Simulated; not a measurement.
# Se2PtRb2, BLYP: a self-consistent calculation at fixed positions

Program: an electronic-structure code (development build), plane waves with its own PAW datasets. The cell is a known structure type with other elements put in, then strained and with its atoms displaced. It was generated, and needn't be a real material.

## Input

Lengths are in Å, energies in eV and positions fractional. Keys for the starting density, mixing and convergence are left out.

```yaml
crystal:
  lattice:
    - [-0.056687, 0.082526, 3.644475]
    - [5.144678, -3.684367, 1.66229]
    - [5.262851, 3.767159, -1.815999]
  atoms:
    - { symbol: Se, position: [0.683976, 0.80922, 0.169045] }
    - { symbol: Se, position: [0.196946, 0.241204, 0.781279] }
    - { symbol: Pt, position: [0.069472, 0.952845, 0.026944] }
    - { symbol: Rb, position: [0.552963, 0.691776, 0.701592] }
    - { symbol: Rb, position: [0.436769, 0.32257, 0.251818] }
kpoints:
  mp_grid: { grid: [5, 3, 3], shift: [0.5, 0.5, 0.0] }
magnetization:
  spin_polarized: false
scf:
  occupations: { method: fermi_dirac }
  lower_state_search: "off"
hamiltonian:
  pseudopotentials: { kind: paw }
  xc: blyp
basis:
  ecutwfc: 420
```

## Result

- Free energy: -30069.7933 eV per cell, -6013.9587 eV per atom (its zero depends on the PAW datasets)
- Energy extrapolated to zero smearing: -30069.7556 eV per cell
- Valence electrons: 68
- k-points at the start of the run: 23
- Spin: not polarised

Electrons near each atom are the smooth valence density's integral over a sphere (radii in Å: Se 1.40, Pt 1.40, Rb 1.40). The spheres may overlap, only waves up to 11 Å⁻¹ are summed, and the values aren't ionic charges.

| Atom | Electrons |
|---|---|
| Se 1 | 16.08 |
| Se 2 | 15.10 |
| Pt 3 | 17.68 |
| Rb 4 | 7.49 |
| Rb 5 | 7.49 |

Long-wave Fourier components of the smooth valence density, as the integral over the cell of the density times exp(-iG·r), in electrons:

| h k l | d, Å | Re | Im |
|---|---|---|---|
| 0 0 1 | 6.149 | 23.2 | -1.37 |
| 0 1 0 | 6.049 | 15.4 | 3.82 |
| 0 1 1 | 5.201 | 31.5 | 0.72 |
| 0 1 -1 | 3.764 | 1.52 | 10.3 |
| 1 0 -1 | 3.470 | -5.45 | -8.76 |
| 1 1 0 | 3.404 | -10.3 | -6.69 |
| 1 0 0 | 3.337 | 1.16 | -5.65 |
| 1 1 -1 | 3.221 | -8.66 | 1.12 |
| 0 1 2 | 3.170 | 27.4 | 2.55 |
| 0 2 1 | 3.129 | 19.0 | 4.71 |
| 0 0 2 | 3.074 | -13.6 | -11.2 |
| 0 2 0 | 3.025 | -15.8 | 12.9 |
| 1 -1 -1 | 2.835 | 15.3 | -5.02 |
| 1 1 1 | 2.783 | 13.5 | -3.37 |

This state isn't known to be the ground state.
